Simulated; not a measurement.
# Zn4P2O10, RPBE: a self-consistent calculation at fixed positions

Program: an electronic-structure code (development build), plane waves with its own PAW datasets. The cell is a known structure type with other elements put in, at an estimated volume. It was generated, and needn't be a real material.

## Input

Lengths are in Å, energies in eV and positions fractional. Keys for the starting density, mixing and convergence are left out.

```yaml
crystal:
  lattice:
    - [5.747045, 0.0, 0.0]
    - [1.510655, 6.440722, 0.0]
    - [-0.223435, -1.39877, 5.384429]
  atoms:
    - { symbol: Zn, position: [0.7499, 0.5008, 0.3925] }
    - { symbol: Zn, position: [0.2501, 0.4992, 0.6075] }
    - { symbol: Zn, position: [0.2647, 0.1869, 0.0214] }
    - { symbol: Zn, position: [0.7353, 0.8131, 0.9786] }
    - { symbol: P, position: [0.7518, 0.276, 0.8316] }
    - { symbol: P, position: [0.2482, 0.724, 0.1684] }
    - { symbol: O, position: [0.032, 0.14, 0.764] }
    - { symbol: O, position: [0.968, 0.86, 0.236] }
    - { symbol: O, position: [0.612, 0.125, 0.942] }
    - { symbol: O, position: [0.388, 0.875, 0.058] }
    - { symbol: O, position: [0.614, 0.333, 0.581] }
    - { symbol: O, position: [0.386, 0.667, 0.419] }
    - { symbol: O, position: [0.253, 0.498, 0.956] }
    - { symbol: O, position: [0.747, 0.502, 0.044] }
    - { symbol: O, position: [0.112, 0.302, 0.353] }
    - { symbol: O, position: [0.888, 0.698, 0.647] }
kpoints:
  mp_grid: { grid: [3, 3, 4], shift: [0.0, 0.0, 0.5] }
magnetization:
  spin_polarized: false
scf:
  occupations: { method: fermi_dirac }
  lower_state_search: "off"
hamiltonian:
  pseudopotentials: { kind: paw }
  xc: rpbe
basis:
  ecutwfc: 420
```

## Result

- Free energy: -20506.3331 eV per cell, -1281.6458 eV per atom (its zero depends on the PAW datasets)
- Energy extrapolated to zero smearing: -20506.1632 eV per cell
- Valence electrons: 118
- k-points at the start of the run: 18
- Spin: not polarised

Electrons near each atom are the smooth valence density's integral over a sphere (radii in Å: Zn 1.40, P 1.39, O 0.95). The spheres may overlap, only waves up to 11 Å⁻¹ are summed, and the values aren't ionic charges.

| Atom | Electrons |
|---|---|
| Zn 1 | 11.69 |
| Zn 2 | 11.69 |
| Zn 3 | 11.69 |
| Zn 4 | 11.69 |
| P 5 | 7.56 |
| P 6 | 7.56 |
| O 7 | 5.72 |
| O 8 | 5.72 |
| O 9 | 5.80 |
| O 10 | 5.80 |
| O 11 | 5.79 |
| O 12 | 5.79 |
| O 13 | 5.81 |
| O 14 | 5.81 |
| O 15 | 5.53 |
| O 16 | 5.53 |

Long-wave Fourier components of the smooth valence density, as its integral over the cell times exp(-iG·r), in electrons:

| h k l | d, Å | Re | Im |
|---|---|---|---|
| 0 1 0 | 6.234 | -19.6 | 0.00 |
| 1 0 0 | 5.594 | 0.60 | 0.00 |
| 0 0 1 | 5.384 | 13.1 | 0.00 |
| 1 1 0 | 4.728 | -8.16 | 0.00 |
| 0 1 -1 | 4.701 | 16.8 | 0.00 |
| 1 0 1 | 3.917 | -7.19 | 0.00 |
| 1 1 -1 | 3.907 | -3.84 | 0.00 |
| 1 0 -1 | 3.843 | -5.30 | 0.00 |
| 1 -1 0 | 3.763 | 11.9 | 0.00 |
| 0 1 1 | 3.647 | 32.8 | 0.00 |
| 1 -1 1 | 3.354 | -3.18 | 0.00 |
| 1 1 1 | 3.280 | -32.0 | 0.00 |
| 0 2 0 | 3.117 | -2.33 | 0.00 |
| 0 2 -1 | 3.050 | -19.4 | 0.00 |

This state isn't known to be the ground state.
